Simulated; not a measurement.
# Cr3Se4, PBE: a self-consistent calculation at fixed positions

Program: an electronic-structure code (development build), plane waves with its own PAW datasets. The cell is a known structure type with other elements put in, then strained and with its atoms displaced. It was generated, and needn't be a real material.

## Input

Lengths are in Å, energies in eV and positions fractional. Keys for the starting density, mixing and convergence are left out.

```yaml
crystal:
  lattice:
    - [-0.011581, 3.53475, -0.026595]
    - [5.841828, -0.019236, 0.033743]
    - [-2.808732, 1.820204, -5.842786]
  atoms:
    - { symbol: Cr, position: [0.991265, 0.002642, 0.009481] }
    - { symbol: Cr, position: [0.264664, 0.722039, 0.470741] }
    - { symbol: Cr, position: [0.722751, 0.277476, 0.529785] }
    - { symbol: Se, position: [0.367405, 0.991692, 0.270266] }
    - { symbol: Se, position: [0.625795, 0.003318, 0.728346] }
    - { symbol: Se, position: [0.866514, 0.449723, 0.249476] }
    - { symbol: Se, position: [0.122958, 0.553442, 0.755498] }
kpoints:
  mp_grid: { grid: [5, 4, 3], shift: [0.0, 0.0, 0.5] }
magnetization:
  spin_polarized: false
scf:
  occupations: { method: fermi_dirac }
  lower_state_search: "off"
hamiltonian:
  pseudopotentials: { kind: paw }
  xc: pbe
basis:
  ecutwfc: 420
```

## Result

- Free energy: -32010.4241 eV per cell, -4572.9177 eV per atom (its zero depends on the PAW datasets)
- Energy extrapolated to zero smearing: -32010.2417 eV per cell
- Valence electrons: 106
- k-points at the start of the run: 31
- Spin: not polarised

Electrons near each atom are the smooth valence density's integral over a sphere (radii in Å: Cr 1.40, Se 1.40). The spheres may overlap, only waves up to 11 Å⁻¹ are summed, and the values aren't ionic charges.

| Atom | Electrons |
|---|---|
| Cr 1 | 13.63 |
| Cr 2 | 13.71 |
| Cr 3 | 13.68 |
| Se 4 | 15.31 |
| Se 5 | 15.28 |
| Se 6 | 15.32 |
| Se 7 | 15.29 |

Long-wave Fourier components of the smooth valence density, as its integral over the cell times exp(-iG·r), in electrons:

| h k l | d, Å | Re | Im |
|---|---|---|---|
| 0 0 1 | 5.813 | -15.1 | -0.72 |
| 0 1 0 | 5.250 | 9.24 | 0.49 |
| 0 1 -1 | 5.189 | 15.4 | 0.51 |
| 1 0 1 | 3.396 | 11.5 | -0.17 |
| 1 0 0 | 3.368 | 7.47 | 0.64 |
| 0 1 1 | 3.251 | 6.96 | -0.61 |
| 0 1 -2 | 3.208 | 13.6 | 1.36 |
| 1 -1 1 | 3.033 | 4.67 | 0.38 |
| 1 1 0 | 3.015 | 4.57 | 0.39 |
| 0 2 -1 | 2.921 | 10.4 | 0.27 |
| 0 0 2 | 2.906 | -15.6 | -0.69 |
| 1 1 1 | 2.699 | -39.9 | -1.55 |
| 1 -1 2 | 2.695 | 26.5 | -0.57 |
| 1 -1 0 | 2.683 | -40.0 | -0.85 |

This state isn't known to be the ground state.
